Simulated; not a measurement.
# RbO2Yb, r2SCAN +U with spin-orbit coupling: a self-consistent calculation at fixed positions

Program: an electronic-structure code (development build), plane waves with its own PAW datasets. The cell is strained, with displaced atoms. It was generated, and needn't be a real material.

## Input

Lengths are in Å, energies in eV and positions fractional. Keys for the starting density, mixing and convergence are left out.

```yaml
crystal:
  lattice:
    - [1.760123, 3.031546, 0.017882]
    - [-1.766343, 3.035137, 0.012165]
    - [0.012825, -1.989601, 6.621292]
  atoms:
    - { symbol: Rb, position: [0.011367, 0.011477, 0.990132] }
    - { symbol: O, position: [0.226873, 0.203324, 0.678509] }
    - { symbol: O, position: [0.780546, 0.767722, 0.334342] }
    - { symbol: Yb, position: [0.477732, 0.507046, 0.475889], spin: 1, spin_axis: [0.92735, -0.37402, -0.01126] }
kpoints:
  mp_grid: { grid: [6, 6, 3], shift: [0.5, 0.0, 0.0] }
magnetization:
  noncollinear: true
  spin_orbit: true
scf:
  occupations: { method: cold, width: 0.2335 }
hamiltonian:
  pseudopotentials: { kind: paw_fr }
  xc: r2scan
  hubbard:
    projectors: all-electron-ortho-atomic
    sites: [{ species: Yb, l: f, u_eff: 4.69 }]
basis:
  ecutwfc: 500
```

## Result

- Free energy: -18198.1496 eV per cell, -4549.5374 eV per atom (its zero depends on the PAW datasets)
- Energy extrapolated to zero smearing: -18198.1496 eV per cell
- Valence electrons: 45
- k-points at the start of the run: 108
- Spin: spinor wavefunctions
- Total spin moment of the cell: about (0.8, -0.3, 0.0) μB

Electrons near each atom are the smooth valence density's integral over a sphere (radii in Å: Rb 1.40, O 0.95, Yb 1.40). The spheres may overlap, only waves up to 11 Å⁻¹ are summed, and the values aren't ionic charges. The spin moments are the program's own, under a smooth weight round each atom that overlaps its neighbours', so an atom can show some of a neighbour's spin and they needn't add up to the total.

| Atom | Electrons | Spin moment (x, y, z), μB |
|---|---|---|
| Rb 1 | 7.51 | 0.00, 0.00, 0.00 |
| O 2 | 5.63 | 0.02, -0.01, 0.00 |
| O 3 | 5.73 | 0.03, -0.01, 0.00 |
| Yb 4 | 21.97 | 0.81, -0.33, -0.01 |

Eigenvalues of the Hubbard occupation matrices (spin and orbital together):

- Yb 4 4f: 0.04 1.00 1.00 1.00 1.00 1.00 1.00 1.00 1.00 1.00 1.00 1.00 1.00 1.00

Long-wave Fourier components of the smooth valence density, as the integral over the cell of the density times exp(-iG·r), in electrons:

| h k l | d, Å | Re | Im |
|---|---|---|---|
| 0 0 1 | 6.631 | -19.5 | -2.50 |
| 0 0 2 | 3.316 | 15.5 | 6.13 |
| 0 1 0 | 3.017 | -10.2 | 0.60 |
| 1 0 0 | 3.014 | -10.4 | -2.59 |
| 1 1 -1 | 2.994 | -11.0 | 0.16 |
| 0 1 -1 | 2.916 | 11.1 | -4.77 |
| 1 1 0 | 2.909 | 11.4 | 0.37 |
| 1 0 -1 | 2.906 | 11.3 | -0.85 |
| 1 0 1 | 2.607 | 24.2 | 3.79 |
| 0 1 1 | 2.603 | 24.5 | 1.87 |
| 1 1 -2 | 2.578 | 24.3 | -2.89 |
| 1 1 1 | 2.424 | -4.91 | -3.54 |
| 0 1 -2 | 2.419 | -5.05 | 5.14 |
| 1 0 -2 | 2.410 | -5.45 | 2.03 |

This state isn't known to be the ground state.
